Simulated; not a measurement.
# Ti6C4Al2, a composed functional: a self-consistent calculation at fixed positions

Program: an electronic-structure code (development build), plane waves with its own PAW datasets. The cell is strained, with displaced atoms. It was generated, and needn't be a real material.

## Input

Lengths are in Å, energies in eV and positions fractional. Keys for the starting density, mixing and convergence are left out.

```yaml
crystal:
  lattice:
    - [1.566185, 2.706583, -0.004263]
    - [-1.534779, 2.68845, 0.019572]
    - [-0.145323, 0.05389, 19.252569]
  atoms:
    - { symbol: Ti, position: [0.058465, 0.887158, 0.001617] }
    - { symbol: Ti, position: [0.996278, 0.010799, 0.499252] }
    - { symbol: C, position: [0.370085, 0.361985, 0.559888] }
    - { symbol: C, position: [0.671666, 0.669376, 0.067755] }
    - { symbol: C, position: [0.272697, 0.339609, 0.930226] }
    - { symbol: C, position: [0.643776, 0.649806, 0.428026] }
    - { symbol: Ti, position: [0.360832, 0.30669, 0.127178] }
    - { symbol: Ti, position: [0.659755, 0.652214, 0.623493] }
    - { symbol: Ti, position: [0.295693, 0.332834, 0.365377] }
    - { symbol: Ti, position: [0.654112, 0.651406, 0.866808] }
    - { symbol: Al, position: [0.07312, 0.944707, 0.254326] }
    - { symbol: Al, position: [0.975668, 0.027911, 0.746922] }
kpoints:
  mp_grid: { grid: [7, 7, 1], shift: [0.0, 0.0, 0.5] }
magnetization:
  spin_polarized: false
scf:
  occupations: { method: methfessel_paxton, width: 0.1724 }
  lower_state_search: "off"
hamiltonian:
  pseudopotentials: { kind: paw }
  xc: { exchange: { rpbe: 0.68, slater: 0.32 }, correlation: vwn5 }
basis:
  ecutwfc: 420
```

## Result

- Free energy: -17115.6200 eV per cell, -1426.3017 eV per atom (its zero depends on the PAW datasets)
- Energy extrapolated to zero smearing: -17115.6200 eV per cell
- Valence electrons: 94
- k-points at the start of the run: 25
- Spin: not polarised

Electrons near each atom are the smooth valence density's integral over a sphere (radii in Å: Ti 1.40, C 1.06, Al 1.40). The spheres may overlap, only waves up to 11 Å⁻¹ are summed, and the values aren't ionic charges.

| Atom | Electrons |
|---|---|
| Ti 1 | 11.41 |
| Ti 2 | 11.43 |
| C 3 | 4.00 |
| C 4 | 3.98 |
| C 5 | 3.89 |
| C 6 | 3.87 |
| Ti 7 | 11.16 |
| Ti 8 | 11.14 |
| Ti 9 | 11.16 |
| Ti 10 | 11.08 |
| Al 11 | 2.08 |
| Al 12 | 2.02 |

Long-wave Fourier components of the smooth valence density, as its integral over the cell times exp(-iG·r), in electrons:

| h k l | d, Å | Re | Im |
|---|---|---|---|
| 0 0 1 | 19.251 | -0.30 | -0.67 |
| 0 0 2 | 9.625 | 25.0 | 0.24 |
| 0 0 3 | 6.417 | -0.40 | 0.05 |
| 0 0 4 | 4.813 | -17.2 | -4.51 |
| 0 0 5 | 3.850 | -0.41 | 0.70 |
| 0 0 6 | 3.208 | 10.7 | -0.50 |
| 0 0 7 | 2.750 | 0.44 | -0.93 |
| 1 0 0 | 2.702 | -4.10 | -2.90 |
| 1 1 0 | 2.697 | -2.70 | -0.26 |
| 1 0 -1 | 2.679 | 12.8 | -1.88 |
| 0 1 0 | 2.675 | -5.84 | 2.96 |
| 1 1 1 | 2.673 | 12.4 | 5.24 |
| 1 0 1 | 2.672 | -14.3 | -3.03 |
| 1 1 -1 | 2.669 | -14.7 | 0.83 |

This state isn't known to be the ground state.
